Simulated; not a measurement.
# AgO2Fe, a composed functional: a self-consistent calculation at fixed positions

Program: an electronic-structure code (development build), plane waves with its own PAW datasets. The cell is strained, with displaced atoms. It was generated, and needn't be a real material.

## Input

Lengths are in Å, energies in eV and positions fractional. Keys for the starting density, mixing and convergence are left out.

```yaml
crystal:
  lattice:
    - [3.007071, -0.006522, 0.007196]
    - [-1.509184, 2.633892, -0.034437]
    - [-1.490745, 0.807527, 6.11903]
  atoms:
    - { symbol: Ag, position: [0.006645, 0.991665, 0.017573] }
    - { symbol: O, position: [0.122002, 0.868439, 0.349142] }
    - { symbol: O, position: [0.897882, 0.113046, 0.677932] }
    - { symbol: Fe, position: [0.507469, 0.506678, 0.492577], spin: 4.0 }
kpoints:
  mp_grid: { grid: [7, 7, 3], shift: [0, 0, 0] }
magnetization:
  spin_polarized: true
scf:
  occupations: { method: fermi_dirac }
hamiltonian:
  pseudopotentials: { kind: paw }
  xc:
    exchange: pbe
    correlation: pbe
    exx: { coeff: 0.199, omega: 0.231 }
basis:
  ecutwfc: 420
```

## Result

- Free energy: -13205.8807 eV per cell, -3301.4702 eV per atom (its zero depends on the PAW datasets)
- Energy extrapolated to zero smearing: -13205.8807 eV per cell
- Valence electrons: 47
- k-points at the start of the run: 74
- Spin: collinear
- Total spin moment of the cell: about 5.0 μB

Electrons near each atom are the smooth valence density's integral over a sphere (radii in Å: Ag 1.40, O 0.95, Fe 1.40). The spheres may overlap, only waves up to 11 Å⁻¹ are summed, and the values aren't ionic charges. The spin moments are the program's own, from other spheres that don't overlap.

| Atom | Electrons | Spin moment, μB |
|---|---|---|
| Ag 1 | 18.19 | 0.03 |
| O 2 | 5.83 | 0.29 |
| O 3 | 5.70 | 0.33 |
| Fe 4 | 15.87 | 3.92 |

Long-wave Fourier components of the smooth valence density, as its integral over the cell times exp(-iG·r), in electrons:

| h k l | d, Å | Re | Im |
|---|---|---|---|
| 0 0 1 | 6.132 | -3.20 | -2.00 |
| 0 0 2 | 3.066 | 19.5 | -1.08 |
| 0 1 0 | 2.612 | 6.85 | 1.38 |
| 1 -1 -1 | 2.584 | 7.47 | 0.49 |
| 1 0 0 | 2.577 | 7.09 | -0.39 |
| 1 -1 0 | 2.526 | 21.7 | -1.20 |
| 0 1 1 | 2.513 | 22.7 | -0.66 |
| 1 0 -1 | 2.512 | 22.1 | -0.13 |
| 0 1 -1 | 2.307 | 12.3 | -0.20 |
| 1 0 1 | 2.260 | 12.3 | -0.52 |
| 1 -1 -2 | 2.258 | 12.4 | 0.03 |
| 1 -1 1 | 2.148 | -5.74 | -1.02 |
| 1 0 -2 | 2.134 | -5.86 | 2.22 |
| 0 1 2 | 2.116 | -6.03 | -1.29 |

This state isn't known to be the ground state.
